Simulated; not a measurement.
# NiSnF6, r2SCAN +U: a self-consistent calculation at fixed positions

Program: an electronic-structure code (development build), plane waves with its own PAW datasets. The cell matches entry 1537436 of the Crystallography Open Database, at 0.975 times its volume per atom.

## Input

Lengths are in Å, energies in eV and positions fractional. Keys for the starting density, mixing and convergence are left out.

```yaml
crystal:
  lattice:
    - [2.55390254, 1.47449206, 4.54831603]
    - [-2.55390254, 1.47449206, 4.54831603]
    - [0.0, -2.94899404, 4.54831603]
  atoms:
    - { symbol: Ni, position: [0.5, 0.5, 0.5] }
    - { symbol: Sn, position: [0.0, 0.0, 0.0] }
    - { symbol: F, position: [0.421, 0.809, 0.019] }
    - { symbol: F, position: [0.019, 0.421, 0.809] }
    - { symbol: F, position: [0.809, 0.019, 0.421] }
    - { symbol: F, position: [0.579, 0.191, 0.981] }
    - { symbol: F, position: [0.981, 0.579, 0.191] }
    - { symbol: F, position: [0.191, 0.981, 0.579] }
kpoints:
  mp_grid: { grid: [4, 4, 4], shift: [0.5, 0.5, 0.5] }
magnetization:
  spin_polarized: true
scf:
  occupations: { method: gaussian, width: 0.0335 }
hamiltonian:
  pseudopotentials: { kind: paw }
  xc: r2scan
  hubbard:
    projectors: all-electron-ortho-atomic
    sites: [{ species: Ni, l: d, u_eff: 1.19 }]
basis:
  ecutwfc: 500
```

## Result

- Free energy: -16743.0724 eV per cell, -2092.8840 eV per atom (its zero depends on the PAW datasets)
- Energy extrapolated to zero smearing: -16743.0724 eV per cell
- Valence electrons: 74
- k-points at the start of the run: 12
- Spin: collinear
- Total spin moment of the cell: about 2.0 μB

Electrons near each atom are the smooth valence density's integral over a sphere (radii in Å: Ni 1.38, Sn 1.40, F 0.96). The spheres may overlap, only waves up to 11 Å⁻¹ are summed, and the values aren't ionic charges. The spin moments are the program's own, from other spheres that don't overlap.

| Atom | Electrons | Spin moment, μB |
|---|---|---|
| Ni 1 | 16.41 | 1.82 |
| Sn 2 | 13.07 | 0.00 |
| F 3 | 6.75 | 0.02 |
| F 4 | 6.75 | 0.02 |
| F 5 | 6.75 | 0.02 |
| F 6 | 6.75 | 0.02 |
| F 7 | 6.75 | 0.02 |
| F 8 | 6.75 | 0.02 |

Eigenvalues of the Hubbard occupation matrices (spin up; spin down):

- Ni 1 3d: 1.00 1.00 1.00 1.00 1.00; 0.08 0.08 1.00 1.00 1.00

Long-wave Fourier components of the smooth valence density, as its integral over the cell times exp(-iG·r), in electrons:

| h k l | d, Å | Re | Im |
|---|---|---|---|
| 1 1 1 | 4.548 | -4.70 | 0.00 |
| 0 0 1 | 4.208 | 0.94 | 0.00 |
| 1 0 0 | 4.208 | 0.94 | 0.00 |
| 0 1 0 | 4.208 | 0.94 | 0.00 |
| 1 0 1 | 3.712 | 19.6 | 0.00 |
| 0 1 1 | 3.712 | 19.6 | 0.00 |
| 1 1 0 | 3.712 | 19.6 | 0.00 |
| 1 1 2 | 2.701 | 23.5 | 0.00 |
| 2 1 1 | 2.701 | 23.5 | 0.00 |
| 1 2 1 | 2.701 | 23.5 | 0.00 |
| 0 1 -1 | 2.554 | 6.10 | 0.00 |
| 1 -1 0 | 2.554 | 6.10 | 0.00 |
| 1 0 -1 | 2.554 | 6.10 | 0.00 |
| 2 1 2 | 2.323 | -9.78 | 0.00 |

This state isn't known to be the ground state.
